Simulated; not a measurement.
# Sr2Cu3S4, r2SCAN: a self-consistent calculation at fixed positions

Program: an electronic-structure code (development build), plane waves with its own PAW datasets. The cell is a known structure type with other elements put in, then strained and with its atoms displaced. It was generated, and needn't be a real material.

## Input

Lengths are in Å, energies in eV and positions fractional. Keys for the starting density, mixing and convergence are left out.

```yaml
crystal:
  lattice:
    - [0.02793, 4.062944, -0.012642]
    - [4.023234, 0.02793, -0.098905]
    - [2.255403, 2.074813, -9.900948]
  atoms:
    - { symbol: Sr, position: [0.558044, 0.536515, 0.835523] }
    - { symbol: Sr, position: [0.381736, 0.36484, 0.192337] }
    - { symbol: Cu, position: [0.023863, 0.984384, 0.027123] }
    - { symbol: S, position: [0.167854, 0.127017, 0.687645] }
    - { symbol: S, position: [0.811014, 0.793937, 0.370965] }
    - { symbol: Cu, position: [0.184707, 0.731837, 0.510682] }
    - { symbol: Cu, position: [0.690047, 0.233841, 0.50089] }
    - { symbol: S, position: [0.031427, 0.482419, 0.99181] }
    - { symbol: S, position: [0.540494, 0.039729, 0.002019] }
kpoints:
  mp_grid: { grid: [5, 5, 2], shift: [0.0, 0.0, 0.5] }
magnetization:
  spin_polarized: false
scf:
  occupations: { method: fermi_dirac }
  lower_state_search: "off"
hamiltonian:
  pseudopotentials: { kind: paw }
  xc: r2scan
basis:
  ecutwfc: 500
```

## Result

- Free energy: -30631.4240 eV per cell, -3403.4916 eV per atom (its zero depends on the PAW datasets)
- Energy extrapolated to zero smearing: -30631.3956 eV per cell
- Valence electrons: 101
- k-points at the start of the run: 25
- Spin: not polarised

Electrons near each atom are the smooth valence density's integral over a sphere (radii in Å: Sr 1.40, Cu 1.40, S 1.32). The spheres may overlap, only waves up to 11 Å⁻¹ are summed, and the values aren't ionic charges.

| Atom | Electrons |
|---|---|
| Sr 1 | 8.51 |
| Sr 2 | 8.18 |
| Cu 3 | 19.91 |
| S 4 | 5.29 |
| S 5 | 5.41 |
| Cu 6 | 18.33 |
| Cu 7 | 18.36 |
| S 8 | 6.18 |
| S 9 | 6.17 |

Long-wave Fourier components of the smooth valence density, as its integral over the cell times exp(-iG·r), in electrons:

| h k l | d, Å | Re | Im |
|---|---|---|---|
| 0 0 1 | 9.836 | -5.65 | -1.06 |
| 0 0 2 | 4.918 | 46.7 | -4.92 |
| 1 0 1 | 3.983 | 9.36 | -6.00 |
| 0 1 1 | 3.976 | 8.57 | -4.92 |
| 1 0 0 | 3.974 | 9.47 | -3.76 |
| 0 1 0 | 3.902 | 9.36 | -2.08 |
| 0 1 2 | 3.502 | 11.4 | -4.44 |
| 1 0 2 | 3.462 | 7.28 | -5.20 |
| 1 0 -1 | 3.445 | 8.68 | -1.58 |
| 0 1 -1 | 3.356 | 10.7 | 1.02 |
| 0 0 3 | 3.279 | -15.2 | -4.46 |
| 0 1 3 | 2.881 | 21.9 | -7.68 |
| 1 1 1 | 2.877 | -3.49 | -10.5 |
| 1 -1 0 | 2.838 | -5.14 | -12.7 |

This state isn't known to be the ground state.
